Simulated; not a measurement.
# Tl2Br2, r2SCAN: a self-consistent calculation at fixed positions

Program: an electronic-structure code (development build), plane waves with its own PAW datasets. The cell is a known structure type with other elements put in, at an estimated volume, with no exact symmetry. It was generated, and needn't be a real material.

## Input

Lengths are in Å, energies in eV and positions fractional. Keys for the starting density, mixing and convergence are left out.

```yaml
crystal:
  lattice:
    - [4.01989888, -0.06153315, -3.9691401]
    - [-0.04124188, 3.99634599, 0.02029026]
    - [4.03125833, -0.02095162, 3.98049955]
  atoms:
    - { symbol: Tl, position: [0.992932, 0.976093, 0.973498] }
    - { symbol: Tl, position: [0.482257, 0.001014, 0.518138] }
    - { symbol: Br, position: [0.993362, 0.4865, 0.506603] }
    - { symbol: Br, position: [0.506957, 0.491189, 0.002093] }
kpoints:
  mp_grid: { grid: [3, 5, 3], shift: [0.0, 0.0, 0.0] }
magnetization:
  spin_polarized: false
scf:
  occupations: { method: fermi_dirac, width: 0.0134 }
  lower_state_search: "off"
hamiltonian:
  pseudopotentials: { kind: paw }
  xc: r2scan
basis:
  ecutwfc: 500
```

## Result

- Free energy: -28506.7486 eV per cell, -7126.6871 eV per atom (its zero depends on the PAW datasets)
- Energy extrapolated to zero smearing: -28506.7486 eV per cell
- Valence electrons: 40
- k-points at the start of the run: 23
- Spin: not polarised

Electrons near each atom are the smooth valence density's integral over a sphere (radii in Å: Tl 1.40, Br 1.40). The spheres may overlap, only waves up to 11 Å⁻¹ are summed, and the values aren't ionic charges.

| Atom | Electrons |
|---|---|
| Tl 1 | 11.12 |
| Tl 2 | 11.12 |
| Br 3 | 6.06 |
| Br 4 | 6.06 |

Long-wave Fourier components of the smooth valence density, as the integral over the cell of the density times exp(-iG·r), in electrons:

| h k l | d, Å | Re | Im |
|---|---|---|---|
| 0 0 1 | 5.665 | -0.07 | 3.09 |
| 1 0 0 | 5.648 | 0.06 | -0.23 |
| 1 0 1 | 4.025 | 8.74 | 2.07 |
| 0 1 0 | 3.996 | 8.83 | 0.65 |
| 1 0 -1 | 3.975 | 8.62 | 0.66 |
| 1 -1 0 | 3.296 | 0.00 | -1.88 |
| 0 1 -1 | 3.276 | 0.02 | -0.73 |
| 0 1 1 | 3.254 | -0.31 | 3.21 |
| 1 1 0 | 3.229 | -0.07 | 0.27 |
| 1 -1 1 | 2.865 | 18.4 | -0.10 |
| 1 -1 -1 | 2.832 | 17.7 | -0.48 |
| 0 0 2 | 2.832 | 17.6 | 0.37 |
| 2 0 0 | 2.824 | 17.9 | 1.98 |
| 1 1 1 | 2.807 | 17.5 | 2.42 |

This state isn't known to be the ground state.
